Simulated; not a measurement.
# NdBi2O4Br, PBE: a self-consistent calculation at fixed positions

Program: an electronic-structure code (development build), plane waves with its own PAW datasets. The cell matches entry 1526511 of the Crystallography Open Database, at 0.980 times its volume per atom.

## Input

Lengths are in Å, energies in eV and positions fractional. Keys for the starting density, mixing and convergence are left out.

```yaml
crystal:
  lattice:
    - [3.900797, 0.0, 0.0]
    - [0.0, 3.900797, 0.0]
    - [0.0, 0.0, 9.15632]
  atoms:
    - { symbol: Nd, position: [0.0, 0.0, 0.0] }
    - { symbol: Bi, position: [0.5, 0.5, 0.7242] }
    - { symbol: Bi, position: [0.5, 0.5, 0.2758] }
    - { symbol: O, position: [0.5, 0.0, 0.839] }
    - { symbol: O, position: [0.0, 0.5, 0.839] }
    - { symbol: O, position: [0.5, 0.0, 0.161] }
    - { symbol: O, position: [0.0, 0.5, 0.161] }
    - { symbol: Br, position: [0.0, 0.0, 0.5] }
kpoints:
  mp_grid: { grid: [5, 5, 2], shift: [0.5, 0.5, 0.5] }
magnetization:
  spin_polarized: false
scf:
  occupations: { method: fermi_dirac, width: 0.1205 }
  lower_state_search: "off"
hamiltonian:
  pseudopotentials: { kind: paw }
  xc: pbe
basis:
  ecutwfc: 420
```

## Result

- Free energy: -37180.7371 eV per cell, -4647.5921 eV per atom (its zero depends on the PAW datasets)
- Energy extrapolated to zero smearing: -37180.3491 eV per cell
- Valence electrons: 75
- k-points at the start of the run: 6
- Spin: not polarised

Electrons near each atom are the smooth valence density's integral over a sphere (radii in Å: Nd 1.40, Bi 1.40, O 0.95, Br 1.40). The spheres may overlap, only waves up to 11 Å⁻¹ are summed, and the values aren't ionic charges.

| Atom | Electrons |
|---|---|
| Nd 1 | 11.55 |
| Bi 2 | 12.77 |
| Bi 3 | 12.77 |
| O 4 | 5.70 |
| O 5 | 5.70 |
| O 6 | 5.70 |
| O 7 | 5.70 |
| Br 8 | 6.07 |

Long-wave Fourier components of the smooth valence density, as its integral over the cell times exp(-iG·r), in electrons:

| h k l | d, Å | Re | Im |
|---|---|---|---|
| 0 0 1 | 9.156 | 14.2 | 0.00 |
| 0 0 2 | 4.578 | -15.5 | 0.00 |
| 0 1 0 | 3.901 | -6.74 | 0.00 |
| 1 0 0 | 3.901 | -6.74 | 0.00 |
| 0 1 1 | 3.589 | 7.31 | 0.00 |
| 0 1 -1 | 3.589 | 7.31 | 0.00 |
| 1 0 1 | 3.589 | 7.31 | 0.00 |
| 1 0 -1 | 3.589 | 7.31 | 0.00 |
| 0 0 3 | 3.052 | -6.97 | 0.00 |
| 0 1 2 | 2.969 | 24.0 | 0.00 |
| 0 1 -2 | 2.969 | 24.0 | 0.00 |
| 1 0 2 | 2.969 | 24.0 | 0.00 |
| 1 0 -2 | 2.969 | 24.0 | 0.00 |
| 1 1 0 | 2.758 | 5.49 | 0.00 |

This state isn't known to be the ground state.
